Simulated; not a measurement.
# Cu2TeBr6, PBEsol: a self-consistent calculation at fixed positions

Program: an electronic-structure code (development build), plane waves with its own PAW datasets. The cell is a known structure type with other elements put in, at an estimated volume. It was generated, and needn't be a real material.

## Input

Lengths are in Å, energies in eV and positions fractional. Keys for the starting density, mixing and convergence are left out.

```yaml
crystal:
  lattice:
    - [0.0, 5.035587, 5.035587]
    - [5.035587, 0.0, 5.035587]
    - [5.035587, 5.035587, 0.0]
  atoms:
    - { symbol: Cu, position: [0.25, 0.25, 0.25] }
    - { symbol: Cu, position: [0.75, 0.75, 0.75] }
    - { symbol: Te, position: [0.0, 0.0, 0.0] }
    - { symbol: Br, position: [0.7532, 0.2468, 0.2468] }
    - { symbol: Br, position: [0.2468, 0.7532, 0.2468] }
    - { symbol: Br, position: [0.2468, 0.7532, 0.7532] }
    - { symbol: Br, position: [0.7532, 0.2468, 0.7532] }
    - { symbol: Br, position: [0.2468, 0.2468, 0.7532] }
    - { symbol: Br, position: [0.7532, 0.7532, 0.2468] }
kpoints:
  mp_grid: { grid: [3, 3, 3], shift: [0.0, 0.0, 0.0] }
magnetization:
  spin_polarized: false
scf:
  occupations: { method: fermi_dirac }
  lower_state_search: "off"
hamiltonian:
  pseudopotentials: { kind: paw }
  xc: pbesol
basis:
  ecutwfc: 420
```

## Result

- Free energy: -36494.1248 eV per cell, -4054.9028 eV per atom (its zero depends on the PAW datasets)
- Energy extrapolated to zero smearing: -36494.0981 eV per cell
- Valence electrons: 96
- k-points at the start of the run: 4
- Spin: not polarised

Electrons near each atom are the smooth valence density's integral over a sphere (radii in Å: Cu 1.40, Te 1.40, Br 1.40). The spheres may overlap, only waves up to 11 Å⁻¹ are summed, and the values aren't ionic charges.

| Atom | Electrons |
|---|---|
| Cu 1 | 17.74 |
| Cu 2 | 17.74 |
| Te 3 | 14.33 |
| Br 4 | 6.10 |
| Br 5 | 6.10 |
| Br 6 | 6.10 |
| Br 7 | 6.10 |
| Br 8 | 6.10 |
| Br 9 | 6.10 |

Long-wave Fourier components of the smooth valence density, as its integral over the cell times exp(-iG·r), in electrons:

| h k l | d, Å | Re | Im |
|---|---|---|---|
| 0 0 1 | 5.815 | 14.0 | 0.00 |
| 0 1 0 | 5.815 | 14.0 | 0.00 |
| 1 0 0 | 5.815 | 14.0 | 0.00 |
| 1 1 1 | 5.815 | 14.0 | 0.00 |
| 0 1 1 | 5.036 | -11.1 | 0.00 |
| 1 0 1 | 5.036 | -11.1 | 0.00 |
| 1 1 0 | 5.036 | -11.1 | 0.00 |
| 0 1 -1 | 3.561 | 34.0 | 0.00 |
| 1 0 -1 | 3.561 | 34.0 | 0.00 |
| 1 1 2 | 3.561 | 34.0 | 0.00 |
| 1 2 1 | 3.561 | 34.0 | 0.00 |
| 1 -1 0 | 3.561 | 34.0 | 0.00 |
| 2 1 1 | 3.561 | 34.0 | 0.00 |
| 0 1 2 | 3.037 | 9.22 | 0.00 |

This state isn't known to be the ground state.
